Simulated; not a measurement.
# IO4PLi, r2SCAN: a self-consistent calculation at fixed positions

Program: an electronic-structure code (development build), plane waves with its own PAW datasets. The cell is a known structure type with other elements put in, at an estimated volume. It was generated, and needn't be a real material.

## Input

Lengths are in Å, energies in eV and positions fractional. Keys for the starting density, mixing and convergence are left out.

```yaml
crystal:
  lattice:
    - [0.0, 5.186114, 0.0]
    - [5.186114, 0.0, 0.0]
    - [2.593057, 2.593057, -3.975183]
  atoms:
    - { symbol: I, position: [0.75, 0.25, 0.5] }
    - { symbol: O, position: [0.4177, 0.3012, 0.7358] }
    - { symbol: O, position: [0.6988, 0.1535, 0.2642] }
    - { symbol: O, position: [0.8465, 0.963, 0.7358] }
    - { symbol: O, position: [0.037, 0.5823, 0.2642] }
    - { symbol: P, position: [0.0, 0.0, 0.0] }
    - { symbol: Li, position: [0.5, 0.5, 0.0] }
kpoints:
  mp_grid: { grid: [4, 4, 5], shift: [0.0, 0.0, 0.0] }
magnetization:
  spin_polarized: false
scf:
  occupations: { method: tetrahedron }
  lower_state_search: "off"
hamiltonian:
  pseudopotentials: { kind: paw }
  xc: r2scan
basis:
  ecutwfc: 500
```

## Result

- Free energy: -10751.6093 eV per cell, -1535.9442 eV per atom (its zero depends on the PAW datasets)
- Valence electrons: 49
- k-points at the start of the run: 42
- Spin: not polarised

Electrons near each atom are the smooth valence density's integral over a sphere (radii in Å: I 1.40, O 0.95, P 1.39, Li 1.40). The spheres may overlap, only waves up to 11 Å⁻¹ are summed, and the values aren't ionic charges.

| Atom | Electrons |
|---|---|
| I 1 | 18.00 |
| O 2 | 5.92 |
| O 3 | 5.92 |
| O 4 | 5.92 |
| O 5 | 5.92 |
| P 6 | 4.54 |
| Li 7 | 2.52 |

Long-wave Fourier components of the smooth valence density, as its integral over the cell times exp(-iG·r), in electrons:

| h k l | d, Å | Re | Im |
|---|---|---|---|
| 0 1 0 | 4.344 | 2.63 | -18.0 |
| 0 1 1 | 4.344 | 2.63 | 18.0 |
| 1 0 0 | 4.344 | 2.63 | 18.0 |
| 1 0 1 | 4.344 | 2.63 | -18.0 |
| 0 0 1 | 3.975 | -9.19 | 0.00 |
| 1 1 1 | 3.667 | -9.23 | 0.00 |
| 1 -1 0 | 3.667 | -9.23 | 0.00 |
| 1 1 0 | 2.695 | 12.2 | 14.1 |
| 1 1 2 | 2.695 | 12.1 | -14.1 |
| 1 -1 1 | 2.695 | 12.2 | 14.1 |
| 1 -1 -1 | 2.695 | 12.2 | -14.1 |
| 0 2 1 | 2.593 | 0.02 | 0.00 |
| 2 0 1 | 2.593 | 0.02 | 0.00 |
| 0 1 2 | 2.360 | -2.43 | -4.68 |

This state isn't known to be the ground state.
